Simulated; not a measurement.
# La4S8Si2, r2SCAN: a self-consistent calculation at fixed positions

Program: an electronic-structure code (development build), plane waves with its own PAW datasets. The cell is a known structure type with other elements put in, at an estimated volume. It was generated, and needn't be a real material.

## Input

Lengths are in Å, energies in eV and positions fractional. Keys for the starting density, mixing and convergence are left out.

```yaml
crystal:
  lattice:
    - [6.438001, 0.0, 0.0]
    - [0.0, 6.51535, 0.0]
    - [-2.5679, 0.0, 7.702781]
  atoms:
    - { symbol: La, position: [0.78518, 0.25, 0.45238] }
    - { symbol: La, position: [0.21482, 0.75, 0.54762] }
    - { symbol: S, position: [0.0053, 0.0, 0.2361] }
    - { symbol: S, position: [0.9947, 0.5, 0.7639] }
    - { symbol: S, position: [0.9947, 0.0, 0.7639] }
    - { symbol: S, position: [0.0053, 0.5, 0.2361] }
    - { symbol: S, position: [0.4166, 0.25, 0.1353] }
    - { symbol: S, position: [0.5834, 0.75, 0.8647] }
    - { symbol: La, position: [0.72205, 0.25, 0.92783] }
    - { symbol: La, position: [0.27795, 0.75, 0.07217] }
    - { symbol: S, position: [0.3853, 0.25, 0.5625] }
    - { symbol: S, position: [0.6147, 0.75, 0.4375] }
    - { symbol: Si, position: [0.2187, 0.25, 0.2964] }
    - { symbol: Si, position: [0.7813, 0.75, 0.7036] }
kpoints:
  mp_grid: { grid: [3, 3, 3], shift: [0.5, 0.0, 0.5] }
magnetization:
  spin_polarized: false
scf:
  occupations: { method: fermi_dirac, width: 0.0485 }
  lower_state_search: "off"
hamiltonian:
  pseudopotentials: { kind: paw }
  xc: r2scan
basis:
  ecutwfc: 500
```

## Result

- Free energy: -33605.4140 eV per cell, -2400.3867 eV per atom (its zero depends on the PAW datasets)
- Energy extrapolated to zero smearing: -33605.3726 eV per cell
- Valence electrons: 100
- k-points at the start of the run: 10
- Spin: not polarised

Electrons near each atom are the smooth valence density's integral over a sphere (radii in Å: La 1.40, S 1.32, Si 1.40). The spheres may overlap, only waves up to 11 Å⁻¹ are summed, and the values aren't ionic charges.

| Atom | Electrons |
|---|---|
| La 1 | 8.20 |
| La 2 | 8.20 |
| S 3 | 5.57 |
| S 4 | 5.57 |
| S 5 | 5.57 |
| S 6 | 5.57 |
| S 7 | 5.52 |
| S 8 | 5.52 |
| La 9 | 8.17 |
| La 10 | 8.17 |
| S 11 | 5.50 |
| S 12 | 5.50 |
| Si 13 | 4.40 |
| Si 14 | 4.40 |

Long-wave Fourier components of the smooth valence density, as its integral over the cell times exp(-iG·r), in electrons:

| h k l | d, Å | Re | Im |
|---|---|---|---|
| 0 0 1 | 7.703 | -3.90 | 0.00 |
| 1 0 0 | 6.108 | 5.74 | 0.00 |
| 1 0 -1 | 5.753 | 6.05 | 0.00 |
| 0 1 1 | 4.974 | -5.95 | 0.00 |
| 0 1 -1 | 4.974 | 5.95 | 0.00 |
| 1 1 0 | 4.456 | 11.9 | 0.00 |
| 1 -1 0 | 4.456 | -11.9 | 0.00 |
| 1 1 -1 | 4.312 | 2.34 | 0.00 |
| 1 -1 -1 | 4.312 | -2.34 | 0.00 |
| 1 0 1 | 4.185 | -9.21 | 0.00 |
| 1 0 -2 | 3.854 | 2.80 | 0.00 |
| 0 0 2 | 3.851 | 3.03 | 0.00 |
| 1 1 1 | 3.521 | 2.64 | 0.00 |
| 1 -1 1 | 3.521 | -2.64 | 0.00 |

This state isn't known to be the ground state.
